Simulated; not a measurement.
# Pd3Ti3Ge3Au2In4, PBE: a self-consistent calculation at fixed positions

Program: an electronic-structure code (development build), plane waves with its own PAW datasets. The cell is a stack of two films. It was generated, and needn't be a real material.

## Input

Lengths are in Å, energies in eV and positions fractional. Keys for the starting density, mixing and convergence are left out.

```yaml
crystal:
  lattice:
    - [4.182159, -0.03659, -0.080542]
    - [0.057816, -6.743016, 0.084453]
    - [-0.204484, -0.135696, 10.754436]
  atoms:
    - { symbol: Pd, position: [0.231064, 0.990883, 0.147856] }
    - { symbol: Pd, position: [0.238933, 0.596078, 0.016294] }
    - { symbol: Pd, position: [0.229442, 0.601152, 0.274731] }
    - { symbol: Ti, position: [0.73632, 0.322565, 0.147469] }
    - { symbol: Ti, position: [0.737108, 0.934674, 0.344729] }
    - { symbol: Ti, position: [0.731745, 0.431171, 0.437974] }
    - { symbol: Ge, position: [0.237438, 0.731214, 0.475359] }
    - { symbol: Ge, position: [0.243571, 0.235148, 0.310479] }
    - { symbol: Ge, position: [0.745, 0.730608, 0.14718] }
    - { symbol: Au, position: [0.942159, 0.232527, 0.620264] }
    - { symbol: Au, position: [0.432802, 0.748882, 0.862073] }
    - { symbol: In, position: [0.44144, 0.48478, 0.621475] }
    - { symbol: In, position: [0.940795, 0.98428, 0.860246] }
    - { symbol: In, position: [0.439414, 0.983346, 0.622422] }
    - { symbol: In, position: [0.946477, 0.491423, 0.855177] }
kpoints:
  mp_grid: { grid: [4, 3, 2], shift: [0.5, 0.5, 0.5] }
magnetization:
  spin_polarized: false
scf:
  occupations: { method: fermi_dirac }
  lower_state_search: "off"
hamiltonian:
  pseudopotentials: { kind: paw }
  xc: pbe
basis:
  ecutwfc: 420
```

## Result

- Free energy: -89989.7309 eV per cell, -5999.3154 eV per atom (its zero depends on the PAW datasets)
- Energy extrapolated to zero smearing: -89989.5593 eV per cell
- Valence electrons: 222
- k-points at the start of the run: 12
- Spin: not polarised

Electrons near each atom are the smooth valence density's integral over a sphere (radii in Å: Pd 1.40, Ti 1.40, Ge 1.40, Au 1.40, In 1.40). The spheres may overlap, only waves up to 11 Å⁻¹ are summed, and the values aren't ionic charges.

| Atom | Electrons |
|---|---|
| Pd 1 | 17.28 |
| Pd 2 | 18.08 |
| Pd 3 | 17.53 |
| Ti 4 | 10.53 |
| Ti 5 | 10.64 |
| Ti 6 | 10.96 |
| Ge 7 | 13.35 |
| Ge 8 | 13.14 |
| Ge 9 | 13.06 |
| Au 10 | 18.08 |
| Au 11 | 18.45 |
| In 12 | 11.82 |
| In 13 | 11.49 |
| In 14 | 11.60 |
| In 15 | 11.78 |

Long-wave Fourier components of the smooth valence density, as its integral over the cell times exp(-iG·r), in electrons:

| h k l | d, Å | Re | Im |
|---|---|---|---|
| 0 0 1 | 10.746 | 0.81 | -18.4 |
| 0 1 0 | 6.741 | -15.1 | 23.6 |
| 0 1 1 | 5.777 | 2.01 | 28.8 |
| 0 1 -1 | 5.645 | -5.71 | 24.8 |
| 0 0 2 | 5.373 | -9.37 | -6.89 |
| 0 1 2 | 4.255 | -36.6 | 1.32 |
| 1 0 0 | 4.179 | 3.42 | -28.2 |
| 0 1 -2 | 4.150 | 9.18 | 19.4 |
| 1 0 -1 | 3.947 | 17.6 | -3.47 |
| 1 0 1 | 3.845 | -4.58 | -5.58 |
| 0 0 3 | 3.582 | -13.4 | 24.9 |
| 1 1 0 | 3.581 | 24.2 | -17.5 |
| 1 -1 0 | 3.524 | -21.3 | 26.0 |
| 1 1 -1 | 3.417 | -21.3 | -9.74 |

This state isn't known to be the ground state.
